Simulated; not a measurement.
# AsBO4, a composed functional: a self-consistent calculation at fixed positions

Program: an electronic-structure code (development build), plane waves with its own PAW datasets. The cell is a known structure type with other elements put in, at an estimated volume, with no exact symmetry. It was generated, and needn't be a real material.

## Input

Lengths are in Å, energies in eV and positions fractional. Keys for the starting density, mixing and convergence are left out.

```yaml
crystal:
  lattice:
    - [0.05042219, 4.55169172, -0.07060567]
    - [4.42805978, 0.05042219, 0.00129038]
    - [2.23825646, 2.3548745, -3.38268607]
  atoms:
    - { symbol: As, position: [0.032699, 0.979192, 0.996688] }
    - { symbol: B, position: [0.756305, 0.263812, 0.529363] }
    - { symbol: O, position: [0.380405, 0.312659, 0.725113] }
    - { symbol: O, position: [0.686873, 0.06923, 0.325548] }
    - { symbol: O, position: [0.909842, 0.004359, 0.680459] }
    - { symbol: O, position: [0.022258, 0.592442, 0.288421] }
kpoints:
  mp_grid: { grid: [5, 5, 5], shift: [0.5, 0.5, 0.5] }
magnetization:
  spin_polarized: false
scf:
  occupations: { method: fermi_dirac, width: 0.0409 }
  lower_state_search: "off"
hamiltonian:
  pseudopotentials: { kind: paw }
  xc: { exchange: r2scan, correlation: pbe }
basis:
  ecutwfc: 500
```

## Result

- Free energy: -7294.0028 eV per cell, -1215.6671 eV per atom (its zero depends on the PAW datasets)
- Energy extrapolated to zero smearing: -7294.0028 eV per cell
- Valence electrons: 42
- k-points at the start of the run: 63
- Spin: not polarised

Electrons near each atom are the smooth valence density's integral over a sphere (radii in Å: As 1.40, B 1.15, O 0.95). The spheres may overlap, only waves up to 11 Å⁻¹ are summed, and the values aren't ionic charges.

| Atom | Electrons |
|---|---|
| As 1 | 17.12 |
| B 2 | 4.76 |
| O 3 | 6.03 |
| O 4 | 5.82 |
| O 5 | 5.93 |
| O 6 | 6.15 |

Long-wave Fourier components of the smooth valence density, as its integral over the cell times exp(-iG·r), in electrons:

| h k l | d, Å | Re | Im |
|---|---|---|---|
| 1 0 1 | 3.819 | 13.4 | -8.92 |
| 1 0 0 | 3.708 | 14.3 | 2.47 |
| 0 1 0 | 3.695 | 14.1 | -4.17 |
| 0 1 1 | 3.691 | 13.6 | 6.69 |
| 0 0 1 | 3.347 | 2.99 | 0.54 |
| 1 1 1 | 3.209 | 8.99 | 0.51 |
| 1 -1 0 | 3.138 | 8.77 | -1.46 |
| 1 1 2 | 2.341 | 8.83 | -12.8 |
| 1 -1 1 | 2.315 | 8.87 | 7.77 |
| 1 1 0 | 2.292 | 7.85 | 10.6 |
| 2 0 1 | 2.275 | -1.99 | -3.33 |
| 1 -1 -1 | 2.264 | 8.08 | -15.5 |
| 0 2 1 | 2.214 | -1.97 | 0.98 |
| 1 0 2 | 2.029 | 4.29 | -2.01 |

This state isn't known to be the ground state.
